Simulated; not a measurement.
# Er4In2, PBE: a self-consistent calculation at fixed positions

Program: an electronic-structure code (development build), plane waves with its own PAW datasets. The cell is strained, with displaced atoms. It was generated, and needn't be a real material.

## Input

Lengths are in Å, energies in eV and positions fractional. Keys for the starting density, mixing and convergence are left out.

```yaml
crystal:
  lattice:
    - [2.72701, 4.686568, 0.0116]
    - [-2.720683, 4.682915, 0.008678]
    - [0.003631, 0.014549, 6.71769]
  atoms:
    - { symbol: Er, position: [0.002292, 0.995297, 0.006149] }
    - { symbol: Er, position: [0.97065, 0.051772, 0.479248] }
    - { symbol: Er, position: [0.301546, 0.404041, 0.758043] }
    - { symbol: Er, position: [0.655384, 0.686224, 0.254783] }
    - { symbol: In, position: [0.318426, 0.357972, 0.209906] }
    - { symbol: In, position: [0.664958, 0.671609, 0.755536] }
kpoints:
  mp_grid: { grid: [4, 4, 3], shift: [0.0, 0.0, 0.5] }
magnetization:
  spin_polarized: false
scf:
  occupations: { method: fermi_dirac }
  lower_state_search: "off"
hamiltonian:
  pseudopotentials: { kind: paw }
  xc: pbe
basis:
  ecutwfc: 420
```

## Result

- Free energy: -59542.2359 eV per cell, -9923.7060 eV per atom (its zero depends on the PAW datasets)
- Energy extrapolated to zero smearing: -59541.1461 eV per cell
- Valence electrons: 114
- k-points at the start of the run: 26
- Spin: not polarised

Electrons near each atom are the smooth valence density's integral over a sphere (radii in Å: Er 1.40, In 1.40). The spheres may overlap, only waves up to 11 Å⁻¹ are summed, and the values aren't ionic charges.

| Atom | Electrons |
|---|---|
| Er 1 | 20.01 |
| Er 2 | 19.99 |
| Er 3 | 20.03 |
| Er 4 | 20.02 |
| In 5 | 11.58 |
| In 6 | 11.55 |

Long-wave Fourier components of the smooth valence density, as its integral over the cell times exp(-iG·r), in electrons:

| h k l | d, Å | Re | Im |
|---|---|---|---|
| 0 0 1 | 6.718 | 3.86 | -3.02 |
| 1 0 0 | 4.712 | 10.5 | 0.39 |
| 0 1 0 | 4.707 | 1.94 | 2.24 |
| 1 1 0 | 4.685 | 11.3 | 0.36 |
| 1 0 1 | 3.863 | 13.3 | -6.02 |
| 0 1 1 | 3.857 | 7.95 | -5.35 |
| 0 1 -1 | 3.853 | -10.2 | 12.0 |
| 1 0 -1 | 3.852 | -14.7 | -6.60 |
| 1 1 1 | 3.850 | -15.3 | 6.51 |
| 1 1 -1 | 3.835 | 13.6 | 4.66 |
| 0 0 2 | 3.359 | -16.1 | 1.85 |
| 1 0 2 | 2.739 | 41.1 | 6.03 |
| 0 1 2 | 2.736 | 47.8 | -7.33 |
| 1 1 2 | 2.735 | 47.3 | 0.04 |

This state isn't known to be the ground state.
